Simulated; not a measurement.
# Rh2As2, r2SCAN: a self-consistent calculation at fixed positions

Program: an electronic-structure code (development build), plane waves with its own PAW datasets. The cell is a known structure type with other elements put in, at an estimated volume. It was generated, and needn't be a real material.

## Input

Lengths are in Å, energies in eV and positions fractional. Keys for the starting density, mixing and convergence are left out.

```yaml
crystal:
  lattice:
    - [3.82327, 0.0, 0.0]
    - [-1.911635, 3.31105, 0.0]
    - [0.0, 0.0, 4.864369]
  atoms:
    - { symbol: Rh, position: [0.0, 0.0, 0.0] }
    - { symbol: Rh, position: [0.0, 0.0, 0.5] }
    - { symbol: As, position: [0.33333, 0.66667, 0.25] }
    - { symbol: As, position: [0.66666, 0.33333, 0.75] }
kpoints:
  mp_grid: { grid: [5, 5, 4], shift: [0.0, 0.0, 0.5] }
magnetization:
  spin_polarized: false
scf:
  occupations: { method: fermi_dirac, width: 0.0651 }
  lower_state_search: "off"
hamiltonian:
  pseudopotentials: { kind: paw }
  xc: r2scan
basis:
  ecutwfc: 500
```

## Result

- Free energy: -22560.6364 eV per cell, -5640.1591 eV per atom (its zero depends on the PAW datasets)
- Energy extrapolated to zero smearing: -22560.6253 eV per cell
- Valence electrons: 64
- k-points at the start of the run: 10
- Spin: not polarised

Electrons near each atom are the smooth valence density's integral over a sphere (radii in Å: Rh 1.40, As 1.40). The spheres may overlap, only waves up to 11 Å⁻¹ are summed, and the values aren't ionic charges.

| Atom | Electrons |
|---|---|
| Rh 1 | 16.80 |
| Rh 2 | 16.80 |
| As 3 | 14.36 |
| As 4 | 14.36 |

Long-wave Fourier components of the smooth valence density, as the integral over the cell of the density times exp(-iG·r), in electrons:

| h k l | d, Å | Re | Im |
|---|---|---|---|
| 0 1 0 | 3.311 | 12.5 | 0.00 |
| 1 0 0 | 3.311 | 12.5 | 0.00 |
| 1 -1 0 | 3.311 | 12.5 | 0.00 |
| 0 1 1 | 2.737 | 16.3 | 0.00 |
| 0 1 -1 | 2.737 | -16.3 | 0.00 |
| 1 0 1 | 2.737 | -16.3 | 0.00 |
| 1 0 -1 | 2.737 | 16.3 | 0.00 |
| 1 -1 1 | 2.737 | 16.3 | 0.00 |
| 1 -1 -1 | 2.737 | -16.3 | 0.00 |
| 0 0 2 | 2.432 | 0.28 | 0.00 |
| 0 1 2 | 1.960 | 19.9 | 0.00 |
| 0 1 -2 | 1.960 | 19.9 | 0.00 |
| 1 0 2 | 1.960 | 19.9 | 0.00 |
| 1 0 -2 | 1.960 | 19.9 | 0.00 |

This state isn't known to be the ground state.
